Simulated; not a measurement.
# Se2PrRb, PBE +U: a self-consistent calculation at fixed positions

Program: an electronic-structure code (development build), plane waves with its own PAW datasets. The cell is strained, with displaced atoms. It was generated, and needn't be a real material.

## Input

Lengths are in Å, energies in eV and positions fractional. Keys for the starting density, mixing and convergence are left out.

```yaml
crystal:
  lattice:
    - [4.367712, -0.060578, -0.031613]
    - [-2.236318, 3.676005, 0.030433]
    - [-2.258614, 1.276125, 7.776795]
  atoms:
    - { symbol: Se, position: [0.232463, 0.773436, 0.713948] }
    - { symbol: Se, position: [0.774804, 0.241569, 0.300561] }
    - { symbol: Pr, position: [0.486647, 0.492544, 0.490486] }
    - { symbol: Rb, position: [0.988006, 0.995234, 0.998439] }
  symmetry: { detect: false, time_reversal: true }
kpoints:
  mp_grid: { grid: [5, 5, 3], shift: [0.0, 0.5, 0.5] }
magnetization:
  spin_polarized: true
scf:
  occupations: { method: fermi_dirac }
  lower_state_search: "off"
hamiltonian:
  pseudopotentials: { kind: paw }
  xc: pbe
  hubbard:
    projectors: all-electron-ortho-atomic
    sites: [{ species: Pr, l: f, u_eff: 6.08 }]
basis:
  ecutwfc: 420
```

## Result

- Free energy: -21146.1405 eV per cell, -5286.5351 eV per atom (its zero depends on the PAW datasets)
- Energy extrapolated to zero smearing: -21146.1405 eV per cell
- Valence electrons: 54
- k-points at the start of the run: 38
- Spin: collinear
- Total spin moment of the cell: about 2.0 μB

Electrons near each atom are the smooth valence density's integral over a sphere (radii in Å: Se 1.40, Pr 1.40, Rb 1.40). The spheres may overlap, only waves up to 11 Å⁻¹ are summed, and the values aren't ionic charges. The spin moments are the program's own, from other spheres that don't overlap.

| Atom | Electrons | Spin moment, μB |
|---|---|---|
| Se 1 | 15.10 | -0.02 |
| Se 2 | 15.17 | -0.02 |
| Pr 3 | 10.33 | 1.97 |
| Rb 4 | 7.48 | 0.00 |

Eigenvalues of the Hubbard occupation matrices (spin up; spin down):

- Pr 3 4f: 0.00 0.01 0.01 0.02 0.02 1.00 1.00; 0.00 0.00 0.00 0.01 0.01 0.01 0.01

Long-wave Fourier components of the smooth valence density, as its integral over the cell times exp(-iG·r), in electrons:

| h k l | d, Å | Re | Im |
|---|---|---|---|
| 0 0 1 | 7.755 | -11.4 | -0.17 |
| 0 0 2 | 3.878 | -8.70 | 2.97 |
| 1 -1 -1 | 3.753 | -0.93 | 0.42 |
| 1 0 0 | 3.649 | 1.46 | -0.28 |
| 0 1 0 | 3.596 | 0.67 | -0.30 |
| 1 -1 0 | 3.589 | -11.7 | -0.09 |
| 1 0 -1 | 3.534 | -12.1 | -0.04 |
| 0 1 1 | 3.486 | -11.9 | 3.11 |
| 1 -1 -2 | 3.201 | 32.2 | 2.14 |
| 1 0 1 | 3.110 | 30.7 | -0.22 |
| 0 1 -1 | 3.078 | 30.8 | -0.01 |
| 1 -1 1 | 2.916 | 9.09 | -0.52 |
| 1 0 -2 | 2.908 | 7.22 | 1.00 |
| 0 1 2 | 2.880 | 7.82 | -1.96 |

This state isn't known to be the ground state. An open f shell has many self-consistent states, and a run often ends in a higher one.
